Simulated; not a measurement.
# O6Co2Sr4Cl2, PBE: a self-consistent calculation at fixed positions

Program: an electronic-structure code (development build), plane waves with its own PAW datasets. The cell matches entry 4002300 of the Crystallography Open Database, at 1.047 times its volume per atom.

## Input

Lengths are in Å, energies in eV and positions fractional. Keys for the starting density, mixing and convergence are left out.

```yaml
crystal:
  lattice:
    - [3.962702, 0.0, 0.0]
    - [0.0, 3.962702, 0.0]
    - [0.0, 0.0, 14.529191]
  atoms:
    - { symbol: O, position: [0.25, 0.25, 0.0745] }
    - { symbol: O, position: [0.75, 0.75, 0.9255] }
    - { symbol: Co, position: [0.25, 0.25, 0.2069] }
    - { symbol: Co, position: [0.75, 0.75, 0.7931] }
    - { symbol: Sr, position: [0.75, 0.75, 0.3442] }
    - { symbol: Sr, position: [0.25, 0.25, 0.6558] }
    - { symbol: Sr, position: [0.75, 0.75, 0.0981] }
    - { symbol: Sr, position: [0.25, 0.25, 0.9019] }
    - { symbol: Cl, position: [0.25, 0.25, 0.4247] }
    - { symbol: Cl, position: [0.75, 0.75, 0.5753] }
    - { symbol: O, position: [0.25, 0.75, 0.2296] }
    - { symbol: O, position: [0.75, 0.25, 0.2296] }
    - { symbol: O, position: [0.75, 0.25, 0.7704] }
    - { symbol: O, position: [0.25, 0.75, 0.7704] }
kpoints:
  mp_grid: { grid: [5, 5, 2], shift: [0.5, 0.5, 0.5] }
magnetization:
  spin_polarized: false
scf:
  occupations: { method: fermi_dirac }
  lower_state_search: "off"
hamiltonian:
  pseudopotentials: { kind: paw }
  xc: pbe
basis:
  ecutwfc: 420
```

## Result

- Free energy: -30006.8704 eV per cell, -2143.3479 eV per atom (its zero depends on the PAW datasets)
- Energy extrapolated to zero smearing: -30006.7898 eV per cell
- Valence electrons: 124
- k-points at the start of the run: 6
- Spin: not polarised

Electrons near each atom are the smooth valence density's integral over a sphere (radii in Å: O 0.95, Co 1.39, Sr 1.40, Cl 1.28). The spheres may overlap, only waves up to 11 Å⁻¹ are summed, and the values aren't ionic charges.

| Atom | Electrons |
|---|---|
| O 1 | 5.58 |
| O 2 | 5.58 |
| Co 3 | 16.98 |
| Co 4 | 16.98 |
| Sr 5 | 8.05 |
| Sr 6 | 8.05 |
| Sr 7 | 8.07 |
| Sr 8 | 8.07 |
| Cl 9 | 6.25 |
| Cl 10 | 6.25 |
| O 11 | 5.62 |
| O 12 | 5.62 |
| O 13 | 5.62 |
| O 14 | 5.62 |

Long-wave Fourier components of the smooth valence density, as its integral over the cell times exp(-iG·r), in electrons:

| h k l | d, Å | Re | Im |
|---|---|---|---|
| 0 0 1 | 14.529 | 15.4 | 0.00 |
| 0 0 2 | 7.265 | -36.3 | 0.00 |
| 0 0 3 | 4.843 | -19.7 | 0.00 |
| 0 1 1 | 3.823 | -18.6 | 0.00 |
| 0 1 -1 | 3.823 | 18.6 | 0.00 |
| 1 0 1 | 3.823 | -18.6 | 0.00 |
| 1 0 -1 | 3.823 | 18.6 | 0.00 |
| 0 0 4 | 3.632 | 7.36 | 0.00 |
| 0 1 2 | 3.479 | -14.5 | 0.00 |
| 0 1 -2 | 3.479 | 14.5 | 0.00 |
| 1 0 2 | 3.479 | -14.5 | 0.00 |
| 1 0 -2 | 3.479 | 14.5 | 0.00 |
| 0 1 3 | 3.067 | 12.0 | 0.00 |
| 0 1 -3 | 3.067 | -12.0 | 0.00 |

This state isn't known to be the ground state.
